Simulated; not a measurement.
# Rb2WNaF6, r2SCAN: a self-consistent calculation at fixed positions

Program: an electronic-structure code (development build), plane waves with its own PAW datasets. The cell is a known structure type with other elements put in, then strained and with its atoms displaced. It was generated, and needn't be a real material.

## Input

Lengths are in Å, energies in eV and positions fractional. Keys for the starting density, mixing and convergence are left out.

```yaml
crystal:
  lattice:
    - [0.119222, 4.087237, 4.314756]
    - [4.224546, 0.102774, 4.331204]
    - [4.279439, 4.158578, 0.047881]
  atoms:
    - { symbol: Rb, position: [0.244685, 0.255718, 0.239189] }
    - { symbol: Rb, position: [0.748905, 0.783794, 0.712154] }
    - { symbol: W, position: [0.985264, 0.015679, 0.001957] }
    - { symbol: Na, position: [0.545316, 0.495772, 0.46477] }
    - { symbol: F, position: [0.786841, 0.237352, 0.243043] }
    - { symbol: F, position: [0.237767, 0.778766, 0.215911] }
    - { symbol: F, position: [0.238824, 0.769585, 0.755478] }
    - { symbol: F, position: [0.756237, 0.198328, 0.812191] }
    - { symbol: F, position: [0.257967, 0.215818, 0.765902] }
    - { symbol: F, position: [0.775536, 0.799493, 0.203454] }
kpoints:
  mp_grid: { grid: [4, 4, 4], shift: [0.0, 0.5, 0.5] }
magnetization:
  spin_polarized: false
scf:
  occupations: { method: fermi_dirac }
  lower_state_search: "off"
hamiltonian:
  pseudopotentials: { kind: paw }
  xc: r2scan
basis:
  ecutwfc: 500
```

## Result

- Free energy: -23306.4911 eV per cell, -2330.6491 eV per atom (its zero depends on the PAW datasets)
- Energy extrapolated to zero smearing: -23306.3539 eV per cell
- Valence electrons: 83
- k-points at the start of the run: 32
- Spin: not polarised

Electrons near each atom are the smooth valence density's integral over a sphere (radii in Å: Rb 1.40, W 1.40, Na 1.40, F 0.96). The spheres may overlap, only waves up to 11 Å⁻¹ are summed, and the values aren't ionic charges.

| Atom | Electrons |
|---|---|
| Rb 1 | 7.49 |
| Rb 2 | 7.50 |
| W 3 | 14.03 |
| Na 4 | 8.53 |
| F 5 | 6.83 |
| F 6 | 6.83 |
| F 7 | 6.76 |
| F 8 | 6.95 |
| F 9 | 6.78 |
| F 10 | 6.88 |

Long-wave Fourier components of the smooth valence density, as its integral over the cell times exp(-iG·r), in electrons:

| h k l | d, Å | Re | Im |
|---|---|---|---|
| 1 1 1 | 4.937 | 5.51 | -0.10 |
| 0 0 1 | 4.865 | 8.78 | -2.05 |
| 0 1 0 | 4.773 | 11.7 | -1.30 |
| 1 0 0 | 4.750 | 6.56 | 2.78 |
| 1 1 0 | 4.299 | 18.4 | 0.90 |
| 0 1 1 | 4.189 | 17.7 | 1.01 |
| 1 0 1 | 4.069 | 19.0 | -1.88 |
| 1 2 1 | 3.023 | 12.1 | 1.66 |
| 1 1 2 | 2.982 | 12.0 | 4.98 |
| 1 0 -1 | 2.978 | 10.5 | 0.66 |
| 2 1 1 | 2.965 | 11.2 | -1.41 |
| 0 1 -1 | 2.945 | 13.3 | -4.46 |
| 1 -1 0 | 2.859 | 10.7 | 1.03 |
| 2 2 1 | 2.599 | -4.62 | 2.54 |

This state isn't known to be the ground state.
